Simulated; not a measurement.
# Rh2Mn2Tl5Tm5, PBE: a self-consistent calculation at fixed positions

Program: an electronic-structure code (development build), plane waves with its own PAW datasets. The cell is a stack of two films. It was generated, and needn't be a real material.

## Input

Lengths are in Å, energies in eV and positions fractional. Keys for the starting density, mixing and convergence are left out.

```yaml
crystal:
  lattice:
    - [3.468597, -0.027254, -0.007291]
    - [-0.027254, 3.467484, -0.008073]
    - [-0.061535, -0.06814, 29.397295]
  atoms:
    - { symbol: Rh, position: [0.08812, 0.674316, 0.028258] }
    - { symbol: Rh, position: [0.971552, 0.698113, 0.107946] }
    - { symbol: Mn, position: [0.562193, 0.198844, 0.065692] }
    - { symbol: Mn, position: [0.588176, 0.261519, 0.14326] }
    - { symbol: Tl, position: [0.456021, 0.448216, 0.296323] }
    - { symbol: Tl, position: [0.475488, 0.447064, 0.455405] }
    - { symbol: Tl, position: [0.473843, 0.396076, 0.617348] }
    - { symbol: Tl, position: [0.463019, 0.430378, 0.7843] }
    - { symbol: Tl, position: [0.487315, 0.459326, 0.940965] }
    - { symbol: Tm, position: [0.973258, 0.965269, 0.208655] }
    - { symbol: Tm, position: [0.945897, 0.900382, 0.377023] }
    - { symbol: Tm, position: [0.926831, 0.959689, 0.53604] }
    - { symbol: Tm, position: [0.010743, 0.896104, 0.700708] }
    - { symbol: Tm, position: [0.98796, 0.961467, 0.868746] }
kpoints:
  mp_grid: { grid: [5, 5, 1], shift: [0.0, 0.0, 0.5] }
magnetization:
  spin_polarized: false
scf:
  occupations: { method: fermi_dirac }
  lower_state_search: "off"
hamiltonian:
  pseudopotentials: { kind: paw }
  xc: pbe
basis:
  ecutwfc: 420
```

## Result

- Free energy: -142381.0185 eV per cell, -10170.0728 eV per atom (its zero depends on the PAW datasets)
- Energy extrapolated to zero smearing: -142379.9484 eV per cell
- Valence electrons: 244
- k-points at the start of the run: 13
- Spin: not polarised

Electrons near each atom are the smooth valence density's integral over a sphere (radii in Å: Rh 1.40, Mn 1.40, Tl 1.40, Tm 1.40). The spheres may overlap, only waves up to 11 Å⁻¹ are summed, and the values aren't ionic charges.

| Atom | Electrons |
|---|---|
| Rh 1 | 16.14 |
| Rh 2 | 16.43 |
| Mn 3 | 14.53 |
| Mn 4 | 14.75 |
| Tl 5 | 11.30 |
| Tl 6 | 11.34 |
| Tl 7 | 11.31 |
| Tl 8 | 11.30 |
| Tl 9 | 11.31 |
| Tm 10 | 20.91 |
| Tm 11 | 20.83 |
| Tm 12 | 20.81 |
| Tm 13 | 20.81 |
| Tm 14 | 20.85 |

Long-wave Fourier components of the smooth valence density, as its integral over the cell times exp(-iG·r), in electrons:

| h k l | d, Å | Re | Im |
|---|---|---|---|
| 0 0 1 | 29.397 | 17.7 | -15.6 |
| 0 0 2 | 14.698 | 6.16 | -21.5 |
| 0 0 3 | 9.799 | -12.3 | -19.1 |
| 0 0 4 | 7.349 | -20.6 | -4.71 |
| 0 0 5 | 5.879 | -16.4 | 1.35 |
| 0 0 6 | 4.899 | -2.16 | -47.1 |
| 0 0 7 | 4.200 | -2.24 | 10.0 |
| 0 0 8 | 3.675 | 0.42 | -0.83 |
| 1 0 0 | 3.468 | 44.4 | 15.1 |
| 0 1 0 | 3.467 | 33.8 | 16.7 |
| 1 0 -1 | 3.446 | -17.7 | -5.45 |
| 0 1 -1 | 3.445 | -11.3 | -4.84 |
| 1 0 1 | 3.443 | 6.76 | -3.55 |
| 0 1 1 | 3.441 | -17.9 | -3.31 |

This state isn't known to be the ground state.
